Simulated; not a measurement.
# Ga2O6La2, PBE: a self-consistent calculation at fixed positions

Program: an electronic-structure code (development build), plane waves with its own PAW datasets. The cell is strained, with displaced atoms. It was generated, and needn't be a real material.

## Input

Lengths are in Å, energies in eV and positions fractional. Keys for the starting density, mixing and convergence are left out.

```yaml
crystal:
  lattice:
    - [2.792039, 1.660558, 4.52173]
    - [-2.718364, 1.647116, 4.480933]
    - [0.025196, -3.165612, 4.450568]
  atoms:
    - { symbol: Ga, position: [0.000387, 0.982578, 0.005866] }
    - { symbol: Ga, position: [0.505501, 0.525628, 0.468947] }
    - { symbol: O, position: [0.794207, 0.703712, 0.237726] }
    - { symbol: O, position: [0.302543, 0.761618, 0.656745] }
    - { symbol: O, position: [0.663186, 0.225088, 0.836261] }
    - { symbol: O, position: [0.168319, 0.309391, 0.764609] }
    - { symbol: O, position: [0.76815, 0.194231, 0.303684] }
    - { symbol: O, position: [0.275147, 0.823239, 0.189823] }
    - { symbol: La, position: [0.243368, 0.25369, 0.266306] }
    - { symbol: La, position: [0.730964, 0.769352, 0.757258] }
kpoints:
  mp_grid: { grid: [4, 4, 4], shift: [0.0, 0.5, 0.0] }
magnetization:
  spin_polarized: false
scf:
  occupations: { method: cold, width: 0.0826 }
  lower_state_search: "off"
hamiltonian:
  pseudopotentials: { kind: paw }
  xc: pbe
basis:
  ecutwfc: 420
```

## Result

- Free energy: -23480.3033 eV per cell, -2348.0303 eV per atom (its zero depends on the PAW datasets)
- Energy extrapolated to zero smearing: -23480.3033 eV per cell
- Valence electrons: 84
- k-points at the start of the run: 32
- Spin: not polarised

Electrons near each atom are the smooth valence density's integral over a sphere (radii in Å: Ga 1.40, O 0.95, La 1.40). The spheres may overlap, only waves up to 11 Å⁻¹ are summed, and the values aren't ionic charges.

| Atom | Electrons |
|---|---|
| Ga 1 | 13.05 |
| Ga 2 | 13.74 |
| O 3 | 5.78 |
| O 4 | 5.86 |
| O 5 | 5.70 |
| O 6 | 5.67 |
| O 7 | 5.73 |
| O 8 | 5.78 |
| La 9 | 8.22 |
| La 10 | 8.19 |

Long-wave Fourier components of the smooth valence density, as the integral over the cell of the density times exp(-iG·r), in electrons:

| h k l | d, Å | Re | Im |
|---|---|---|---|
| 1 0 0 | 4.548 | -1.18 | 0.32 |
| 0 0 1 | 4.506 | 0.74 | -3.36 |
| 0 1 0 | 4.496 | 2.71 | 2.70 |
| 1 1 1 | 4.483 | -3.70 | 0.73 |
| 1 1 0 | 3.957 | 16.0 | -2.26 |
| 1 0 1 | 3.897 | 17.8 | 0.15 |
| 0 1 1 | 3.861 | 18.5 | -2.68 |
| 2 1 1 | 2.783 | 17.6 | -3.79 |
| 1 0 -1 | 2.781 | 15.3 | 2.58 |
| 0 1 -1 | 2.770 | 15.8 | -0.94 |
| 1 -1 0 | 2.755 | 14.1 | 2.31 |
| 1 2 1 | 2.746 | 14.6 | -3.97 |
| 1 1 2 | 2.731 | 17.0 | 1.39 |
| 2 1 0 | 2.391 | -12.3 | 1.40 |

This state isn't known to be the ground state.
